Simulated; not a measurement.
# YBaFe2O5, PBE +U: a self-consistent calculation at fixed positions

Program: an electronic-structure code (development build), plane waves with its own PAW datasets. The cell matches entry 4313215 of the Crystallography Open Database, at 0.963 times its volume per atom.

## Input

Lengths are in Å, energies in eV and positions fractional. Keys for the starting density, mixing and convergence are left out.

```yaml
crystal:
  lattice:
    - [3.88296066, 0.0, 0.0]
    - [0.0, 3.86850259, 0.0]
    - [0.0, 0.0, 7.4742119]
  atoms:
    - { symbol: "Y", position: [0.0, 0.0, 0.5], spin: 0.0 }
    - { symbol: Ba, position: [0.0, 0.0, 0.0], spin: 0.0 }
    - { symbol: Fe, position: [0.5, 0.5, 0.26414], spin: 4.0 }
    - { symbol: Fe, position: [0.5, 0.5, 0.73586], spin: -4.0 }
    - { symbol: O, position: [0.5, 0.5, 0.0], spin: 0.0 }
    - { symbol: O, position: [0.5, 0.0, 0.314], spin: 0.0 }
    - { symbol: O, position: [0.5, 0.0, 0.686], spin: 0.0 }
    - { symbol: O, position: [0.0, 0.5, 0.3125], spin: 0.0 }
    - { symbol: O, position: [0.0, 0.5, 0.6875], spin: 0.0 }
kpoints:
  mp_grid: { grid: [5, 5, 3], shift: [0.0, 0.0, 0.0] }
magnetization:
  spin_polarized: true
scf:
  occupations: { method: fermi_dirac, width: 0.1131 }
hamiltonian:
  pseudopotentials: { kind: paw }
  xc: pbe
  hubbard:
    projectors: all-electron-ortho-atomic
    sites: [{ species: Fe, l: d, u_eff: 6.55 }]
basis:
  ecutwfc: 420
```

## Result

- Free energy: -21598.4573 eV per cell, -2399.8286 eV per atom (its zero depends on the PAW datasets)
- Energy extrapolated to zero smearing: -21598.4365 eV per cell
- Valence electrons: 83
- k-points at the start of the run: 38 (the crystal's symmetry wasn't imposed)
- Spin: collinear
- Total spin moment of the cell: about 1.0 μB

Electrons near each atom are the smooth valence density's integral over a sphere (radii in Å: Y 1.40, Ba 1.40, Fe 1.40, O 0.95). The spheres may overlap, only waves up to 11 Å⁻¹ are summed, and the values aren't ionic charges. The spin moments are the program's own, from other spheres that don't overlap.

| Atom | Electrons | Spin moment, μB |
|---|---|---|
| Y 1 | 8.97 | -0.01 |
| Ba 2 | 7.41 | 0.00 |
| Fe 3 | 15.96 | 3.73 |
| Fe 4 | 16.11 | -3.18 |
| O 5 | 5.71 | 0.14 |
| O 6 | 5.76 | 0.16 |
| O 7 | 5.75 | -0.01 |
| O 8 | 5.76 | 0.16 |
| O 9 | 5.74 | 0.02 |

Long-wave Fourier components of the smooth valence density, as the integral over the cell of the density times exp(-iG·r), in electrons:

| h k l | d, Å | Re | Im |
|---|---|---|---|
| 0 0 1 | 7.474 | -7.08 | 0.10 |
| 1 0 0 | 3.883 | -18.6 | 0.00 |
| 0 1 0 | 3.869 | -18.7 | 0.00 |
| 0 0 2 | 3.737 | -22.3 | -0.03 |
| 1 0 1 | 3.446 | -4.48 | -0.10 |
| 1 0 -1 | 3.446 | -4.48 | 0.10 |
| 0 1 1 | 3.436 | -4.65 | -0.15 |
| 0 1 -1 | 3.436 | -4.65 | 0.15 |
| 1 1 0 | 2.740 | 16.0 | 0.00 |
| 1 -1 0 | 2.740 | 16.2 | 0.00 |
| 1 0 2 | 2.693 | 23.8 | 0.01 |
| 1 0 -2 | 2.693 | 23.8 | -0.01 |
| 0 1 2 | 2.688 | 24.0 | 0.01 |
| 0 1 -2 | 2.688 | 24.0 | -0.01 |

This state isn't known to be the ground state.
